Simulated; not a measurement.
# Rh4O7Ag2, a composed functional: a self-consistent calculation at fixed positions

Program: an electronic-structure code (development build), plane waves with its own PAW datasets. The cell is a crystal's, with a point defect. It was generated, and needn't be a real material.

## Input

Lengths are in Å, energies in eV and positions fractional. Keys for the starting density, mixing and convergence are left out.

```yaml
crystal:
  lattice:
    - [0.006426, 4.344024, 4.343619]
    - [4.383148, 0.051251, 4.298794]
    - [4.417766, 4.333816, 0.016634]
  atoms:
    - { symbol: Rh, position: [0.595797, 0.623751, 0.636294] }
    - { symbol: Rh, position: [0.155165, 0.616479, 0.607426] }
    - { symbol: Rh, position: [0.672759, 0.624044, 0.122091] }
    - { symbol: Rh, position: [0.58079, 0.181913, 0.645418] }
    - { symbol: O, position: [0.362324, 0.383786, 0.382058] }
    - { symbol: O, position: [0.364134, 0.398751, 0.838478] }
    - { symbol: O, position: [0.84689, 0.378636, 0.875062] }
    - { symbol: O, position: [0.887852, 0.380983, 0.387288] }
    - { symbol: O, position: [0.87883, 0.860292, 0.893658] }
    - { symbol: O, position: [0.37221, 0.887833, 0.341432] }
    - { symbol: O, position: [0.907294, 0.864204, 0.374614] }
    - { symbol: Ag, position: [0.985019, 0.002163, 0.014458] }
    - { symbol: Ag, position: [0.247304, 0.249545, 0.266086] }
kpoints:
  mp_grid: { grid: [4, 4, 4], shift: [0.0, 0.0, 0.0] }
magnetization:
  spin_polarized: false
scf:
  occupations: { method: fermi_dirac }
  lower_state_search: "off"
hamiltonian:
  pseudopotentials: { kind: paw }
  xc: { exchange: slater, correlation: lda }
basis:
  ecutwfc: 420
```

## Result

- Free energy: -43897.0035 eV per cell, -3376.6926 eV per atom (its zero depends on the PAW datasets)
- Energy extrapolated to zero smearing: -43896.8433 eV per cell
- Valence electrons: 148
- k-points at the start of the run: 36
- Spin: not polarised

Electrons near each atom are the smooth valence density's integral over a sphere (radii in Å: Rh 1.40, O 0.95, Ag 1.40). The spheres may overlap, only waves up to 11 Å⁻¹ are summed, and the values aren't ionic charges.

| Atom | Electrons |
|---|---|
| Rh 1 | 16.22 |
| Rh 2 | 16.55 |
| Rh 3 | 16.31 |
| Rh 4 | 16.49 |
| O 5 | 5.68 |
| O 6 | 5.82 |
| O 7 | 5.60 |
| O 8 | 5.67 |
| O 9 | 5.66 |
| O 10 | 5.66 |
| O 11 | 5.62 |
| Ag 12 | 19.02 |
| Ag 13 | 19.26 |

Long-wave Fourier components of the smooth valence density, as its integral over the cell times exp(-iG·r), in electrons:

| h k l | d, Å | Re | Im |
|---|---|---|---|
| 1 1 1 | 5.041 | -12.0 | 6.13 |
| 1 0 0 | 5.031 | -1.51 | 3.64 |
| 0 0 1 | 5.014 | -8.22 | -0.41 |
| 0 1 0 | 4.962 | -13.5 | -2.33 |
| 0 1 1 | 4.397 | 9.84 | -6.57 |
| 1 0 1 | 4.313 | 6.36 | 6.20 |
| 1 1 0 | 4.312 | 1.99 | 6.65 |
| 1 1 2 | 3.094 | 20.6 | -3.07 |
| 1 0 -1 | 3.089 | 29.5 | 20.0 |
| 2 1 1 | 3.071 | 28.3 | -2.88 |
| 1 2 1 | 3.069 | 22.3 | -1.57 |
| 1 -1 0 | 3.064 | 31.3 | -4.95 |
| 0 1 -1 | 3.028 | 21.4 | 8.84 |
| 0 1 2 | 2.650 | 24.4 | 24.6 |

This state isn't known to be the ground state.
